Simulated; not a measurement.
# Re2Fe2S4, PBE: a self-consistent calculation at fixed positions

Program: an electronic-structure code (development build), plane waves with its own PAW datasets. The cell is a known structure type with other elements put in, at an estimated volume. It was generated, and needn't be a real material.

## Input

Lengths are in Å, energies in eV and positions fractional. Keys for the starting density, mixing and convergence are left out.

```yaml
crystal:
  lattice:
    - [3.42240608, 5.92777437, 0.0]
    - [-1.71120304, 2.96388719, 0.0]
    - [-1.71120304, 0.98795936, 6.67593797]
  atoms:
    - { symbol: Re, position: [0.07635, 0.6946, 0.4581], spin: 2, spin_axis: [-0.81164, -0.3415, 0.47394] }
    - { symbol: Re, position: [0.57635, 0.6946, 0.4581], spin: 2, spin_axis: [0.56889, -0.82004, -0.06243] }
    - { symbol: Fe, position: [0.0, 0.0, 0.0], spin: 4, spin_axis: [0.52079, -0.80807, -0.27533] }
    - { symbol: Fe, position: [0.5, 0.0, 0.0], spin: 4, spin_axis: [0.13831, -0.51058, 0.84863] }
    - { symbol: S, position: [0.13515, 0.4594, 0.8109] }
    - { symbol: S, position: [0.63515, 0.4594, 0.8109] }
    - { symbol: S, position: [0.3662, 0.5352, 0.1972] }
    - { symbol: S, position: [0.8662, 0.5352, 0.1972] }
kpoints:
  mp_grid: { grid: [3, 6, 3], shift: [0.5, 0.0, 0.0] }
magnetization:
  noncollinear: true
  spin_orbit: false
scf:
  occupations: { method: fermi_dirac, width: 0.0272 }
hamiltonian:
  pseudopotentials: { kind: paw }
  xc: pbe
basis:
  ecutwfc: 420
```

## Result

- Free energy: -34303.2072 eV per cell, -4287.9009 eV per atom (its zero depends on the PAW datasets)
- Energy extrapolated to zero smearing: -34303.1962 eV per cell
- Valence electrons: 86
- k-points at the start of the run: 54
- Spin: spinor wavefunctions
- Total spin moment of the cell: about (0.0, 0.0, 0.0) μB

Electrons near each atom are the smooth valence density's integral over a sphere (radii in Å: Re 1.40, Fe 1.40, S 1.32). The spheres may overlap, only waves up to 11 Å⁻¹ are summed, and the values aren't ionic charges. The spin moments are the program's own, under a smooth weight round each atom that overlaps its neighbours', so an atom can show some of a neighbour's spin and they needn't add up to the total.

| Atom | Electrons | Spin moment (x, y, z), μB |
|---|---|---|
| Re 1 | 13.25 | -0.09, 0.06, 0.22 |
| Re 2 | 13.25 | 0.08, -0.06, -0.22 |
| Fe 3 | 15.91 | 0.58, -0.40, -1.50 |
| Fe 4 | 15.91 | -0.57, 0.38, 1.51 |
| S 5 | 5.49 | 0.01, -0.01, -0.02 |
| S 6 | 5.49 | -0.01, 0.01, 0.02 |
| S 7 | 5.48 | -0.01, 0.01, 0.02 |
| S 8 | 5.48 | 0.01, -0.01, -0.02 |

Long-wave Fourier components of the smooth valence density, as its integral over the cell times exp(-iG·r), in electrons:

| h k l | d, Å | Re | Im |
|---|---|---|---|
| 0 0 1 | 6.676 | 11.3 | -6.84 |
| 0 0 2 | 3.338 | 30.7 | 9.54 |
| 2 0 0 | 2.932 | 30.4 | -13.0 |
| 2 1 0 | 2.932 | 30.4 | 13.0 |
| 0 1 1 | 2.932 | 30.4 | -13.0 |
| 2 0 -1 | 2.842 | 7.91 | 14.2 |
| 0 1 0 | 2.842 | 7.95 | 14.2 |
| 2 1 1 | 2.842 | 7.95 | -14.2 |
| 2 0 1 | 2.550 | 16.7 | 8.41 |
| 0 1 2 | 2.550 | 16.8 | 8.38 |
| 2 1 -1 | 2.550 | 16.8 | -8.38 |
| 2 0 -2 | 2.383 | 17.1 | -12.2 |
| 2 1 2 | 2.383 | 17.1 | 12.2 |
| 0 1 -1 | 2.383 | 17.1 | -12.2 |

This state isn't known to be the ground state.
